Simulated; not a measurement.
# SbYO4Bi2, r2SCAN with spin-orbit coupling: a self-consistent calculation at fixed positions

Program: an electronic-structure code (development build), plane waves with its own PAW datasets. The cell is a known structure type with other elements put in, at an estimated volume. It was generated, and needn't be a real material.

## Input

Lengths are in Å, energies in eV and positions fractional. Keys for the starting density, mixing and convergence are left out.

```yaml
crystal:
  lattice:
    - [3.894808, 0.0, 0.0]
    - [0.0, 3.894808, 0.0]
    - [0.0, 0.0, 9.207373]
  atoms:
    - { symbol: Sb, position: [0.0, 0.0, 0.5] }
    - { symbol: "Y", position: [0.0, 0.0, 0.0] }
    - { symbol: O, position: [0.5, 0.0, 0.85] }
    - { symbol: O, position: [0.0, 0.5, 0.85] }
    - { symbol: O, position: [0.5, 0.0, 0.15] }
    - { symbol: O, position: [0.0, 0.5, 0.15] }
    - { symbol: Bi, position: [0.5, 0.5, 0.728] }
    - { symbol: Bi, position: [0.5, 0.5, 0.272] }
kpoints:
  mp_grid: { grid: [5, 5, 2], shift: [0.0, 0.0, 0.0] }
magnetization:
  noncollinear: true
  spin_orbit: true
scf:
  occupations: { method: fermi_dirac }
hamiltonian:
  pseudopotentials: { kind: paw_fr }
  xc: r2scan
basis:
  ecutwfc: 500
```

## Result

- Free energy: -37375.1392 eV per cell, -4671.8924 eV per atom (its zero depends on the PAW datasets)
- Energy extrapolated to zero smearing: -37375.0845 eV per cell
- Valence electrons: 80
- k-points at the start of the run: 12
- Spin: spinor wavefunctions, with every site's spin moment under 0.01 μB

Electrons near each atom are the smooth valence density's integral over a sphere (radii in Å: Sb 1.40, Y 1.40, O 0.95, Bi 1.40). The spheres may overlap, only waves up to 11 Å⁻¹ are summed, and the values aren't ionic charges.

| Atom | Electrons |
|---|---|
| Sb 1 | 12.99 |
| Y 2 | 8.86 |
| O 3 | 5.71 |
| O 4 | 5.71 |
| O 5 | 5.71 |
| O 6 | 5.71 |
| Bi 7 | 12.76 |
| Bi 8 | 12.76 |

Long-wave Fourier components of the smooth valence density, as its integral over the cell times exp(-iG·r), in electrons:

| h k l | d, Å | Re | Im |
|---|---|---|---|
| 0 0 1 | 9.207 | 5.90 | 0.00 |
| 0 0 2 | 4.604 | -8.54 | 0.00 |
| 0 1 0 | 3.895 | -2.14 | 0.00 |
| 1 0 0 | 3.895 | -2.14 | 0.00 |
| 0 1 1 | 3.587 | -1.15 | 0.00 |
| 0 1 -1 | 3.587 | -1.15 | 0.00 |
| 1 0 1 | 3.587 | -1.15 | 0.00 |
| 1 0 -1 | 3.587 | -1.15 | 0.00 |
| 0 0 3 | 3.069 | -14.4 | 0.00 |
| 0 1 2 | 2.973 | 28.9 | 0.00 |
| 0 1 -2 | 2.973 | 28.9 | 0.00 |
| 1 0 2 | 2.973 | 28.9 | 0.00 |
| 1 0 -2 | 2.973 | 28.9 | 0.00 |
| 1 1 0 | 2.754 | 10.1 | 0.00 |

This state isn't known to be the ground state.
